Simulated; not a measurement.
# FeOs, r2SCAN: a self-consistent calculation at fixed positions

Program: an electronic-structure code (development build), plane waves with its own PAW datasets. The cell is a known structure type with other elements put in, then strained and with its atoms displaced. It was generated, and needn't be a real material.

## Input

Lengths are in Å, energies in eV and positions fractional. Keys for the starting density, mixing and convergence are left out.

```yaml
crystal:
  lattice:
    - [2.748823, 0.057218, -0.049843]
    - [0.057218, 2.757782, 0.011166]
    - [-0.049843, 0.011166, 2.707187]
  atoms:
    - { symbol: Fe, position: [0.965744, 0.020668, 0.973873] }
    - { symbol: Os, position: [0.424201, 0.550905, 0.491396] }
kpoints:
  mp_grid: { grid: [7, 6, 7], shift: [0.0, 0.5, 0.0] }
magnetization:
  spin_polarized: false
scf:
  occupations: { method: fermi_dirac, width: 0.0305 }
  lower_state_search: "off"
hamiltonian:
  pseudopotentials: { kind: paw }
  xc: r2scan
basis:
  ecutwfc: 500
```

## Result

- Free energy: -15880.6672 eV per cell, -7940.3336 eV per atom (its zero depends on the PAW datasets)
- Energy extrapolated to zero smearing: -15880.6608 eV per cell
- Valence electrons: 32
- k-points at the start of the run: 147
- Spin: not polarised

Electrons near each atom are the smooth valence density's integral over a sphere (radii in Å: Fe 1.40, Os 1.40). The spheres may overlap, only waves up to 11 Å⁻¹ are summed, and the values aren't ionic charges.

| Atom | Electrons |
|---|---|
| Fe 1 | 17.56 |
| Os 2 | 15.86 |

Long-wave Fourier components of the smooth valence density, as its integral over the cell times exp(-iG·r), in electrons:

| h k l | d, Å | Re | Im |
|---|---|---|---|
| 0 1 0 | 2.756 | 2.97 | 1.22 |
| 1 0 0 | 2.746 | 3.33 | -1.49 |
| 0 0 1 | 2.706 | 2.56 | 1.35 |
| 1 1 0 | 1.987 | 13.3 | 1.49 |
| 1 0 -1 | 1.964 | 12.7 | 2.42 |
| 0 1 1 | 1.940 | 12.8 | -0.97 |
| 0 1 -1 | 1.922 | 12.1 | -4.05 |
| 1 -1 0 | 1.906 | 10.7 | 5.99 |
| 1 0 1 | 1.893 | 11.3 | 5.23 |
| 1 1 -1 | 1.617 | 3.37 | -0.84 |
| 1 1 1 | 1.587 | 3.23 | 0.94 |
| 1 -1 -1 | 1.582 | 4.03 | -0.88 |
| 1 -1 1 | 1.535 | 3.49 | 0.90 |
| 0 2 0 | 1.378 | 6.52 | -2.46 |

This state isn't known to be the ground state.
